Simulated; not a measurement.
# Cl2Mo6, r2SCAN: a self-consistent calculation at fixed positions

Program: an electronic-structure code (development build), plane waves with its own PAW datasets. The cell is a known structure type with other elements put in, at an estimated volume. It was generated, and needn't be a real material.

## Input

Lengths are in Å, energies in eV and positions fractional. Keys for the starting density, mixing and convergence are left out.

```yaml
crystal:
  lattice:
    - [5.31618857, 0.0, 0.0]
    - [0.0, 5.31618857, 0.0]
    - [0.0, 0.0, 5.31618857]
  atoms:
    - { symbol: Cl, position: [0.0, 0.0, 0.0] }
    - { symbol: Cl, position: [0.5, 0.5, 0.5] }
    - { symbol: Mo, position: [0.25, 0.0, 0.5] }
    - { symbol: Mo, position: [0.5, 0.75, 0.0] }
    - { symbol: Mo, position: [0.75, 0.0, 0.5] }
    - { symbol: Mo, position: [0.5, 0.25, 0.0] }
    - { symbol: Mo, position: [0.0, 0.5, 0.75] }
    - { symbol: Mo, position: [0.0, 0.5, 0.25] }
kpoints:
  mp_grid: { grid: [4, 4, 4], shift: [0.0, 0.0, 0.0] }
magnetization:
  spin_polarized: false
scf:
  occupations: { method: fermi_dirac }
  lower_state_search: "off"
hamiltonian:
  pseudopotentials: { kind: paw }
  xc: r2scan
basis:
  ecutwfc: 500
```

## Result

- Free energy: -31962.6347 eV per cell, -3995.3293 eV per atom (its zero depends on the PAW datasets)
- Energy extrapolated to zero smearing: -31962.4253 eV per cell
- Valence electrons: 98
- k-points at the start of the run: 10
- Spin: not polarised

Electrons near each atom are the smooth valence density's integral over a sphere (radii in Å: Cl 1.28, Mo 1.40). The spheres may overlap, only waves up to 11 Å⁻¹ are summed, and the values aren't ionic charges.

| Atom | Electrons |
|---|---|
| Cl 1 | 6.18 |
| Cl 2 | 6.18 |
| Mo 3 | 12.40 |
| Mo 4 | 12.40 |
| Mo 5 | 12.40 |
| Mo 6 | 12.40 |
| Mo 7 | 12.40 |
| Mo 8 | 12.40 |

Long-wave Fourier components of the smooth valence density, as its integral over the cell times exp(-iG·r), in electrons:

| h k l | d, Å | Re | Im |
|---|---|---|---|
| 0 1 1 | 3.759 | -10.0 | 0.00 |
| 0 1 -1 | 3.759 | -10.0 | 0.00 |
| 1 0 1 | 3.759 | -10.0 | 0.00 |
| 1 0 -1 | 3.759 | -10.0 | 0.00 |
| 1 1 0 | 3.759 | -10.0 | 0.00 |
| 1 -1 0 | 3.759 | -10.0 | 0.00 |
| 0 0 2 | 2.658 | 19.3 | 0.00 |
| 0 2 0 | 2.658 | 19.3 | 0.00 |
| 2 0 0 | 2.658 | 19.3 | 0.00 |
| 0 1 2 | 2.377 | 22.8 | 0.00 |
| 0 1 -2 | 2.377 | 22.8 | 0.00 |
| 0 2 1 | 2.377 | -22.8 | 0.00 |
| 0 2 -1 | 2.377 | -22.8 | 0.00 |
| 1 0 2 | 2.377 | -22.8 | 0.00 |

This state isn't known to be the ground state.
